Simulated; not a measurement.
# Pb2Li4PtAg, PBE: a self-consistent calculation at fixed positions

Program: an electronic-structure code (development build), plane waves with its own PAW datasets. The cell is a stack of two films. It was generated, and needn't be a real material.

## Input

Lengths are in Å, energies in eV and positions fractional. Keys for the starting density, mixing and convergence are left out.

```yaml
crystal:
  lattice:
    - [4.853359, -0.052059, -0.033352]
    - [0.052059, -4.664521, 0.043171]
    - [-0.049743, -0.064388, 6.918983]
  atoms:
    - { symbol: Pb, position: [0.18196, 0.205897, 0.116915] }
    - { symbol: Li, position: [0.217588, 0.69384, 0.331529] }
    - { symbol: Li, position: [0.737101, 0.71917, 0.143632] }
    - { symbol: Pt, position: [0.715563, 0.235334, 0.317528] }
    - { symbol: Ag, position: [0.803282, 0.972644, 0.846459] }
    - { symbol: Li, position: [0.304192, 0.477629, 0.853716] }
    - { symbol: Pb, position: [0.765237, 0.451442, 0.624714] }
    - { symbol: Li, position: [0.268236, 0.950694, 0.594783] }
kpoints:
  mp_grid: { grid: [4, 4, 3], shift: [0.5, 0.5, 0.0] }
magnetization:
  spin_polarized: false
scf:
  occupations: { method: fermi_dirac }
  lower_state_search: "off"
hamiltonian:
  pseudopotentials: { kind: paw }
  xc: pbe
basis:
  ecutwfc: 420
```

## Result

- Free energy: -44744.8484 eV per cell, -5593.1061 eV per atom (its zero depends on the PAW datasets)
- Energy extrapolated to zero smearing: -44744.7971 eV per cell
- Valence electrons: 77
- k-points at the start of the run: 24
- Spin: not polarised

Electrons near each atom are the smooth valence density's integral over a sphere (radii in Å: Pb 1.40, Li 1.40, Pt 1.40, Ag 1.40). The spheres may overlap, only waves up to 11 Å⁻¹ are summed, and the values aren't ionic charges.

| Atom | Electrons |
|---|---|
| Pb 1 | 12.19 |
| Li 2 | 2.66 |
| Li 3 | 2.88 |
| Pt 4 | 17.09 |
| Ag 5 | 18.09 |
| Li 6 | 2.91 |
| Pb 7 | 12.29 |
| Li 8 | 2.51 |

Long-wave Fourier components of the smooth valence density, as its integral over the cell times exp(-iG·r), in electrons:

| h k l | d, Å | Re | Im |
|---|---|---|---|
| 0 0 1 | 6.918 | 3.43 | -0.90 |
| 1 0 0 | 4.852 | 6.82 | 26.1 |
| 0 1 0 | 4.663 | 8.42 | -20.2 |
| 1 0 -1 | 3.999 | 15.2 | -11.5 |
| 1 0 1 | 3.946 | -3.73 | -4.00 |
| 0 1 1 | 3.901 | -1.75 | 4.96 |
| 0 1 -1 | 3.833 | 27.9 | -1.43 |
| 0 0 2 | 3.459 | -13.3 | 4.99 |
| 1 1 0 | 3.400 | 9.54 | 4.02 |
| 1 -1 0 | 3.326 | -0.09 | 3.99 |
| 1 1 1 | 3.056 | -15.9 | 6.86 |
| 1 1 -1 | 3.047 | -5.14 | 11.6 |
| 1 -1 -1 | 3.025 | 23.7 | 6.41 |
| 1 -1 1 | 2.970 | 13.5 | 22.6 |

This state isn't known to be the ground state.
